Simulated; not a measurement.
# Er3In3Ir3, a composed functional: a self-consistent calculation at fixed positions

Program: an electronic-structure code (development build), plane waves with its own PAW datasets. The cell is a known structure type with other elements put in, then strained and with its atoms displaced. It was generated, and needn't be a real material.

## Input

Lengths are in Å, energies in eV and positions fractional. Keys for the starting density, mixing and convergence are left out.

```yaml
crystal:
  lattice:
    - [7.636315, 0.124344, 0.110459]
    - [-3.710472, 6.474097, -0.06891]
    - [0.056806, -0.008124, 3.825833]
  atoms:
    - { symbol: Er, position: [0.607888, 0.021281, 0.502355] }
    - { symbol: Er, position: [0.392056, 0.404593, 0.517072] }
    - { symbol: Er, position: [0.997177, 0.570047, 0.499058] }
    - { symbol: In, position: [0.256477, 0.018691, 0.020929] }
    - { symbol: In, position: [0.762357, 0.743579, 0.971843] }
    - { symbol: In, position: [0.019135, 0.254173, 0.991575] }
    - { symbol: Ir, position: [0.966867, 0.973706, 0.52034] }
    - { symbol: Ir, position: [0.327344, 0.681724, 0.019592] }
    - { symbol: Ir, position: [0.645435, 0.326806, 0.033017] }
kpoints:
  mp_grid: { grid: [3, 3, 5], shift: [0.0, 0.5, 0.0] }
magnetization:
  spin_polarized: false
scf:
  occupations: { method: methfessel_paxton, width: 0.0747 }
hamiltonian:
  pseudopotentials: { kind: paw }
  xc: { exchange: r2scan, correlation: pbe }
basis:
  ecutwfc: 500
```

## Result

- Free energy: -88962.5072 eV per cell, -9884.7230 eV per atom (its zero depends on the PAW datasets)
- Energy extrapolated to zero smearing: -88962.4937 eV per cell
- Valence electrons: 156
- k-points at the start of the run: 23
- Spin: not polarised

Electrons near each atom are the smooth valence density's integral over a sphere (radii in Å: Er 1.40, In 1.40, Ir 1.40). The spheres may overlap, only waves up to 11 Å⁻¹ are summed, and the values aren't ionic charges.

| Atom | Electrons |
|---|---|
| Er 1 | 20.01 |
| Er 2 | 20.01 |
| Er 3 | 20.00 |
| In 4 | 11.61 |
| In 5 | 11.76 |
| In 6 | 11.66 |
| Ir 7 | 16.25 |
| Ir 8 | 15.95 |
| Ir 9 | 16.02 |

Long-wave Fourier components of the smooth valence density, as its integral over the cell times exp(-iG·r), in electrons:

| h k l | d, Å | Re | Im |
|---|---|---|---|
| 1 0 0 | 6.686 | -0.82 | 0.69 |
| 0 1 0 | 6.534 | -2.49 | -3.84 |
| 1 -1 0 | 6.497 | -2.15 | 0.59 |
| 1 1 0 | 3.837 | 2.03 | 23.2 |
| 0 0 1 | 3.825 | -10.8 | 0.35 |
| 2 -1 0 | 3.815 | 9.29 | -9.27 |
| 1 -2 0 | 3.730 | 8.03 | 12.4 |
| 1 0 1 | 3.354 | -6.81 | -2.36 |
| 2 0 0 | 3.343 | 14.7 | 3.48 |
| 1 -1 1 | 3.336 | -3.69 | 1.25 |
| 0 1 -1 | 3.308 | -0.34 | 0.77 |
| 0 1 1 | 3.294 | -2.63 | 2.45 |
| 1 0 -1 | 3.287 | -4.11 | -7.21 |
| 0 2 0 | 3.267 | 18.7 | 0.55 |

This state isn't known to be the ground state.
